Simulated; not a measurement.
# O6Ga2In2, a composed functional: a self-consistent calculation at fixed positions

Program: an electronic-structure code (development build), plane waves with its own PAW datasets. The cell matches entry 4031807 of the Crystallography Open Database, at 0.988 times its volume per atom.

## Input

Lengths are in Å, energies in eV and positions fractional. Keys for the starting density, mixing and convergence are left out.

```yaml
crystal:
  lattice:
    - [1.648342, 2.855008, 0.0]
    - [-1.648342, 2.855008, 0.0]
    - [0.0, 0.0, 11.990566]
  atoms:
    - { symbol: O, position: [0.3333, 0.3334, 0.0861] }
    - { symbol: O, position: [0.6666, 0.6667, 0.5861] }
    - { symbol: O, position: [0.3333, 0.3334, 0.4139] }
    - { symbol: O, position: [0.6667, 0.6667, 0.9139] }
    - { symbol: O, position: [0.0, 0.0, 0.25] }
    - { symbol: O, position: [0.0, 0.0, 0.75] }
    - { symbol: Ga, position: [0.3333, 0.3334, 0.25] }
    - { symbol: Ga, position: [0.6666, 0.6667, 0.75] }
    - { symbol: In, position: [0.0, 0.0, 0.0] }
    - { symbol: In, position: [0.0, 0.0, 0.5] }
kpoints:
  mp_grid: { grid: [6, 6, 2], shift: [0.0, 0.0, 0.5] }
magnetization:
  spin_polarized: false
scf:
  occupations: { method: fermi_dirac }
  lower_state_search: "off"
hamiltonian:
  pseudopotentials: { kind: paw }
  xc: { exchange: r2scan, correlation: pbe }
basis:
  ecutwfc: 500
```

## Result

- Free energy: -22219.0399 eV per cell, -2221.9040 eV per atom (its zero depends on the PAW datasets)
- Energy extrapolated to zero smearing: -22219.0399 eV per cell
- Valence electrons: 88
- k-points at the start of the run: 36
- Spin: not polarised

Electrons near each atom are the smooth valence density's integral over a sphere (radii in Å: O 0.95, Ga 1.40, In 1.40). The spheres may overlap, only waves up to 11 Å⁻¹ are summed, and the values aren't ionic charges.

| Atom | Electrons |
|---|---|
| O 1 | 5.81 |
| O 2 | 5.81 |
| O 3 | 5.81 |
| O 4 | 5.81 |
| O 5 | 5.84 |
| O 6 | 5.84 |
| Ga 7 | 13.00 |
| Ga 8 | 13.00 |
| In 9 | 11.65 |
| In 10 | 11.65 |

Long-wave Fourier components of the smooth valence density, as its integral over the cell times exp(-iG·r), in electrons:

| h k l | d, Å | Re | Im |
|---|---|---|---|
| 0 0 2 | 5.995 | -1.70 | 0.00 |
| 0 0 4 | 2.998 | 31.8 | 0.00 |
| 0 1 0 | 2.855 | 5.78 | 0.01 |
| 1 0 0 | 2.855 | 5.78 | 0.00 |
| 1 1 0 | 2.855 | 5.78 | 0.00 |
| 0 1 1 | 2.777 | -22.7 | 0.01 |
| 0 1 -1 | 2.777 | 22.7 | -0.01 |
| 1 0 1 | 2.777 | -22.7 | 0.00 |
| 1 0 -1 | 2.777 | 22.8 | 0.01 |
| 1 1 1 | 2.777 | 22.7 | 0.00 |
| 1 1 -1 | 2.777 | -22.8 | 0.00 |
| 0 1 2 | 2.578 | 9.38 | 0.00 |
| 0 1 -2 | 2.578 | 9.38 | 0.00 |
| 1 0 2 | 2.578 | 9.38 | 0.00 |

This state isn't known to be the ground state.
